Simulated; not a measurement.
# Ti2S6Ba2, r2SCAN: a self-consistent calculation at fixed positions

Program: an electronic-structure code (development build), plane waves with its own PAW datasets. The cell matches entry 7221351 of the Crystallography Open Database, at 1.028 times its volume per atom.

## Input

Lengths are in Å, energies in eV and positions fractional. Keys for the starting density, mixing and convergence are left out.

```yaml
crystal:
  lattice:
    - [6.81920989, 0.0, 0.0]
    - [-3.40960495, 5.90561139, 0.0]
    - [0.0, 0.0, 5.85224674]
  atoms:
    - { symbol: Ti, position: [0.0, 0.0, 0.0] }
    - { symbol: Ti, position: [0.0, 0.0, 0.5] }
    - { symbol: S, position: [0.1655, 0.331, 0.25] }
    - { symbol: S, position: [0.8345, 0.1655, 0.75] }
    - { symbol: S, position: [0.669, 0.8345, 0.25] }
    - { symbol: S, position: [0.8345, 0.669, 0.75] }
    - { symbol: S, position: [0.1655, 0.8345, 0.25] }
    - { symbol: S, position: [0.331, 0.1655, 0.75] }
    - { symbol: Ba, position: [0.3333, 0.6667, 0.75] }
    - { symbol: Ba, position: [0.6666, 0.3333, 0.25] }
kpoints:
  mp_grid: { grid: [3, 3, 3], shift: [0.0, 0.0, 0.5] }
magnetization:
  spin_polarized: false
scf:
  occupations: { method: fermi_dirac }
  lower_state_search: "off"
hamiltonian:
  pseudopotentials: { kind: paw }
  xc: r2scan
basis:
  ecutwfc: 500
```

## Result

- Free energy: -22391.9679 eV per cell, -2239.1968 eV per atom (its zero depends on the PAW datasets)
- Energy extrapolated to zero smearing: -22391.9487 eV per cell
- Valence electrons: 80
- k-points at the start of the run: 8
- Spin: not polarised

Electrons near each atom are the smooth valence density's integral over a sphere (radii in Å: Ti 1.40, S 1.32, Ba 1.40). The spheres may overlap, only waves up to 11 Å⁻¹ are summed, and the values aren't ionic charges.

| Atom | Electrons |
|---|---|
| Ti 1 | 11.03 |
| Ti 2 | 11.03 |
| S 3 | 5.39 |
| S 4 | 5.39 |
| S 5 | 5.39 |
| S 6 | 5.39 |
| S 7 | 5.39 |
| S 8 | 5.39 |
| Ba 9 | 7.28 |
| Ba 10 | 7.28 |

Long-wave Fourier components of the smooth valence density, as its integral over the cell times exp(-iG·r), in electrons:

| h k l | d, Å | Re | Im |
|---|---|---|---|
| 0 1 0 | 5.906 | 18.5 | 0.00 |
| 1 0 0 | 5.906 | 18.5 | 0.00 |
| 1 -1 0 | 5.906 | 18.5 | 0.00 |
| 0 1 1 | 4.157 | -2.46 | 0.00 |
| 0 1 -1 | 4.157 | 2.46 | 0.00 |
| 1 -1 1 | 4.157 | -2.46 | 0.00 |
| 1 -1 -1 | 4.157 | 2.46 | 0.00 |
| 1 0 1 | 4.157 | 2.46 | 0.00 |
| 1 0 -1 | 4.157 | -2.46 | 0.00 |
| 1 1 0 | 3.410 | 17.5 | 0.00 |
| 1 -2 0 | 3.410 | 17.5 | 0.00 |
| 2 -1 0 | 3.410 | 17.5 | 0.01 |
| 0 2 0 | 2.953 | 3.16 | 0.00 |
| 2 0 0 | 2.953 | 3.17 | 0.00 |

This state isn't known to be the ground state.
